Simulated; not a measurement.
# Sb2Cd2Br2Se4, PBE: a self-consistent calculation at fixed positions

Program: an electronic-structure code (development build), plane waves with its own PAW datasets. The cell is a known structure type with other elements put in, at an estimated volume. It was generated, and needn't be a real material.

## Input

Lengths are in Å, energies in eV and positions fractional. Keys for the starting density, mixing and convergence are left out.

```yaml
crystal:
  lattice:
    - [0.0, 4.007043, 0.0]
    - [6.59414, -2.003522, 0.0]
    - [0.19077, 0.0, -9.846042]
  atoms:
    - { symbol: Sb, position: [0.28673, 0.57346, 0.31185] }
    - { symbol: Sb, position: [0.71327, 0.42654, 0.68815] }
    - { symbol: Cd, position: [0.0, 0.0, 0.0] }
    - { symbol: Cd, position: [0.0, 0.0, 0.5] }
    - { symbol: Br, position: [0.36487, 0.72974, 0.92411] }
    - { symbol: Br, position: [0.63513, 0.27026, 0.07589] }
    - { symbol: Se, position: [0.35424, 0.70848, 0.54971] }
    - { symbol: Se, position: [0.64576, 0.29152, 0.45029] }
    - { symbol: Se, position: [0.91539, 0.83078, 0.25877] }
    - { symbol: Se, position: [0.08461, 0.16922, 0.74123] }
kpoints:
  mp_grid: { grid: [5, 3, 2], shift: [0.0, 0.5, 0.5] }
magnetization:
  spin_polarized: false
scf:
  occupations: { method: fermi_dirac }
  lower_state_search: "off"
hamiltonian:
  pseudopotentials: { kind: paw }
  xc: pbe
basis:
  ecutwfc: 420
```

## Result

- Free energy: -56925.0684 eV per cell, -5692.5068 eV per atom (its zero depends on the PAW datasets)
- Energy extrapolated to zero smearing: -56925.0681 eV per cell
- Valence electrons: 148
- k-points at the start of the run: 15
- Spin: not polarised

Electrons near each atom are the smooth valence density's integral over a sphere (radii in Å: Sb 1.40, Cd 1.40, Br 1.40, Se 1.40). The spheres may overlap, only waves up to 11 Å⁻¹ are summed, and the values aren't ionic charges.

| Atom | Electrons |
|---|---|
| Sb 1 | 13.02 |
| Sb 2 | 13.02 |
| Cd 3 | 18.61 |
| Cd 4 | 18.74 |
| Br 5 | 6.05 |
| Br 6 | 6.05 |
| Se 7 | 15.08 |
| Se 8 | 15.08 |
| Se 9 | 15.07 |
| Se 10 | 15.07 |

Long-wave Fourier components of the smooth valence density, as its integral over the cell times exp(-iG·r), in electrons:

| h k l | d, Å | Re | Im |
|---|---|---|---|
| 0 0 1 | 9.846 | -30.0 | 0.00 |
| 0 1 0 | 6.593 | 18.0 | 0.00 |
| 0 1 1 | 5.528 | 34.6 | 0.00 |
| 0 1 -1 | 5.430 | -8.07 | 0.00 |
| 0 0 2 | 4.923 | 17.9 | 0.00 |
| 0 1 2 | 3.982 | 25.0 | 0.00 |
| 0 1 -2 | 3.909 | 28.1 | 0.00 |
| 1 0 0 | 3.834 | 26.8 | 0.00 |
| 1 -1 0 | 3.834 | 26.8 | 0.00 |
| 1 0 1 | 3.579 | 12.7 | 0.00 |
| 1 -1 -1 | 3.579 | 12.7 | 0.00 |
| 1 0 -1 | 3.566 | 7.42 | 0.00 |
| 1 -1 1 | 3.566 | 7.42 | 0.00 |
| 0 2 0 | 3.296 | 1.20 | 0.00 |

This state isn't known to be the ground state.
